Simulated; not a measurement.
# NTm, PBE: a self-consistent calculation at fixed positions

Program: an electronic-structure code (development build), plane waves with its own PAW datasets. The cell is a known structure type with other elements put in, then strained and with its atoms displaced. It was generated, and needn't be a real material.

## Input

Lengths are in Å, energies in eV and positions fractional. Keys for the starting density, mixing and convergence are left out.

```yaml
crystal:
  lattice:
    - [0.00715, 2.513397, 2.428434]
    - [2.543307, -0.038521, 2.474105]
    - [2.530938, 2.546699, -0.026152]
  atoms:
    - { symbol: "N", position: [0.006311, 0.991314, 0.997932] }
    - { symbol: Tm, position: [0.502909, 0.510761, 0.4988] }
kpoints:
  mp_grid: { grid: [6, 6, 6], shift: [0.0, 0.5, 0.5] }
magnetization:
  spin_polarized: false
scf:
  occupations: { method: fermi_dirac }
  lower_state_search: "off"
hamiltonian:
  pseudopotentials: { kind: paw }
  xc: pbe
basis:
  ecutwfc: 420
```

## Result

- Free energy: -13297.6987 eV per cell, -6648.8494 eV per atom (its zero depends on the PAW datasets)
- Energy extrapolated to zero smearing: -13297.5254 eV per cell
- Valence electrons: 28
- k-points at the start of the run: 108
- Spin: not polarised

Electrons near each atom are the smooth valence density's integral over a sphere (radii in Å: N 1.02, Tm 1.40). The spheres may overlap, only waves up to 11 Å⁻¹ are summed, and the values aren't ionic charges.

| Atom | Electrons |
|---|---|
| N 1 | 4.69 |
| Tm 2 | 20.86 |

Long-wave Fourier components of the smooth valence density, as its integral over the cell times exp(-iG·r), in electrons:

| h k l | d, Å | Re | Im |
|---|---|---|---|
| 0 1 0 | 2.941 | -12.1 | 1.24 |
| 0 0 1 | 2.922 | -12.1 | -0.07 |
| 1 1 1 | 2.881 | -12.0 | 1.30 |
| 1 0 0 | 2.870 | -12.0 | 0.15 |
| 1 0 1 | 2.549 | 17.1 | -0.23 |
| 0 1 1 | 2.534 | 17.0 | -0.64 |
| 1 1 0 | 2.463 | 16.6 | -1.14 |
| 1 -1 0 | 1.798 | 11.9 | 0.36 |
| 0 1 -1 | 1.797 | 11.8 | -0.70 |
| 1 1 2 | 1.795 | 11.8 | -0.66 |
| 1 2 1 | 1.773 | 11.6 | -1.34 |
| 1 0 -1 | 1.759 | 11.5 | -0.34 |
| 2 1 1 | 1.746 | 11.4 | -0.97 |
| 1 -1 1 | 1.546 | -7.42 | -0.57 |

This state isn't known to be the ground state.
